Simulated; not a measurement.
# Cu4BaAs2, a composed functional: a self-consistent calculation at fixed positions

Program: an electronic-structure code (development build), plane waves with its own PAW datasets. The cell is strained, with displaced atoms. It was generated, and needn't be a real material.

## Input

Lengths are in Å, energies in eV and positions fractional. Keys for the starting density, mixing and convergence are left out.

```yaml
crystal:
  lattice:
    - [2.108715, 3.714186, 0.024736]
    - [-1.992735, 3.647224, -0.11217]
    - [0.225139, -2.551071, 8.083351]
  atoms:
    - { symbol: Cu, position: [0.196986, 0.129476, 0.445141] }
    - { symbol: Cu, position: [0.902936, 0.830109, 0.5596] }
    - { symbol: Cu, position: [0.381435, 0.561343, 0.332917] }
    - { symbol: Cu, position: [0.516205, 0.563598, 0.63508] }
    - { symbol: Ba, position: [0.054696, 0.930236, 0.000748] }
    - { symbol: As, position: [0.259204, 0.232911, 0.715901] }
    - { symbol: As, position: [0.817215, 0.727653, 0.281294] }
kpoints:
  mp_grid: { grid: [3, 3, 1], shift: [0, 0, 0] }
magnetization:
  spin_polarized: false
scf:
  occupations: { method: fermi_dirac }
hamiltonian:
  pseudopotentials: { kind: paw }
  xc: { preset: r2scan0, exx: 0.247 }
basis:
  ecutwfc: 500
```

## Result

The hybrid ran on the mesh above. Its free energy and density were then corrected to a 5×5×3 mesh, by adding the change that an r2SCAN run showed between the two meshes.

- Free energy: -42209.6291 eV per cell, -6029.9470 eV per atom (its zero depends on the PAW datasets)
- Valence electrons: 116
- k-points at the start of the run: 5
- Spin: not polarised

Electrons near each atom are the smooth valence density's integral over a sphere (radii in Å: Cu 1.40, Ba 1.40, As 1.40). The spheres may overlap, only waves up to 11 Å⁻¹ are summed, and the values aren't ionic charges.

| Atom | Electrons |
|---|---|
| Cu 1 | 19.23 |
| Cu 2 | 19.01 |
| Cu 3 | 19.26 |
| Cu 4 | 18.89 |
| Ba 5 | 7.40 |
| As 6 | 14.50 |
| As 7 | 14.61 |

Long-wave Fourier components of the smooth valence density, as its integral over the cell times exp(-iG·r), in electrons:

| h k l | d, Å | Re | Im |
|---|---|---|---|
| 0 0 1 | 8.039 | -52.6 | -1.71 |
| 0 0 2 | 4.019 | -2.53 | -3.27 |
| 1 1 -1 | 3.650 | -2.59 | 1.73 |
| 1 0 0 | 3.613 | -0.83 | -17.5 |
| 1 1 0 | 3.494 | 1.94 | 2.65 |
| 0 1 0 | 3.456 | -7.00 | 16.0 |
| 0 1 -1 | 3.451 | -9.69 | -10.4 |
| 1 0 -1 | 3.431 | 0.40 | 12.5 |
| 1 1 -2 | 3.176 | 1.86 | 0.83 |
| 1 0 1 | 3.175 | 3.94 | 4.85 |
| 0 1 1 | 2.956 | 14.4 | -3.66 |
| 0 1 -2 | 2.947 | 16.2 | -3.25 |
| 1 1 1 | 2.889 | 2.86 | -0.24 |
| 1 0 -2 | 2.837 | 2.38 | -1.89 |

This state isn't known to be the ground state.
